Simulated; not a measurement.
# CaAl2Ge2, r2SCAN: a self-consistent calculation at fixed positions

Program: an electronic-structure code (development build), plane waves with its own PAW datasets. The cell is a known structure type with other elements put in, at an estimated volume, with no exact symmetry. It was generated, and needn't be a real material.

## Input

Lengths are in Å, energies in eV and positions fractional. Keys for the starting density, mixing and convergence are left out.

```yaml
crystal:
  lattice:
    - [2.1361901, 3.63844974, -0.01408559]
    - [-2.12601651, 3.63257624, -0.04507848]
    - [0.05361866, -0.05909405, 7.27811178]
  atoms:
    - { symbol: Ca, position: [0.995454, 0.970634, 0.003251] }
    - { symbol: Al, position: [0.304893, 0.371018, 0.63916] }
    - { symbol: Al, position: [0.677354, 0.649947, 0.357929] }
    - { symbol: Ge, position: [0.308504, 0.303825, 0.269667] }
    - { symbol: Ge, position: [0.681486, 0.662772, 0.747137] }
kpoints:
  mp_grid: { grid: [5, 5, 3], shift: [0.0, 0.5, 0.5] }
magnetization:
  spin_polarized: false
scf:
  occupations: { method: fermi_dirac }
hamiltonian:
  pseudopotentials: { kind: paw }
  xc: r2scan
basis:
  ecutwfc: 500
```

## Result

- Free energy: -11510.3644 eV per cell, -2302.0729 eV per atom (its zero depends on the PAW datasets)
- Energy extrapolated to zero smearing: -11510.3590 eV per cell
- Valence electrons: 44
- k-points at the start of the run: 38
- Spin: not polarised

Electrons near each atom are the smooth valence density's integral over a sphere (radii in Å: Ca 1.40, Al 1.40, Ge 1.40). The spheres may overlap, only waves up to 11 Å⁻¹ are summed, and the values aren't ionic charges.

| Atom | Electrons |
|---|---|
| Ca 1 | 8.42 |
| Al 2 | 2.02 |
| Al 3 | 2.01 |
| Ge 4 | 13.22 |
| Ge 5 | 13.18 |

Long-wave Fourier components of the smooth valence density, as its integral over the cell times exp(-iG·r), in electrons:

| h k l | d, Å | Re | Im |
|---|---|---|---|
| 0 0 1 | 7.277 | 4.05 | -0.08 |
| 1 0 0 | 3.681 | -2.70 | -0.12 |
| 0 1 0 | 3.672 | -4.09 | 0.28 |
| 0 0 2 | 3.638 | -15.2 | 1.98 |
| 1 1 0 | 3.635 | -8.81 | -0.59 |
| 0 1 -1 | 3.306 | 24.6 | 4.26 |
| 1 0 1 | 3.291 | -11.1 | 0.53 |
| 1 0 -1 | 3.279 | 24.7 | 1.90 |
| 1 1 -1 | 3.273 | -6.93 | -1.31 |
| 0 1 1 | 3.251 | -10.6 | 0.00 |
| 1 1 1 | 3.231 | 21.3 | 2.47 |
| 0 1 -2 | 2.612 | 10.3 | 2.17 |
| 1 0 2 | 2.594 | 13.7 | -0.76 |
| 1 1 -2 | 2.593 | 17.6 | 4.50 |

This state isn't known to be the ground state.
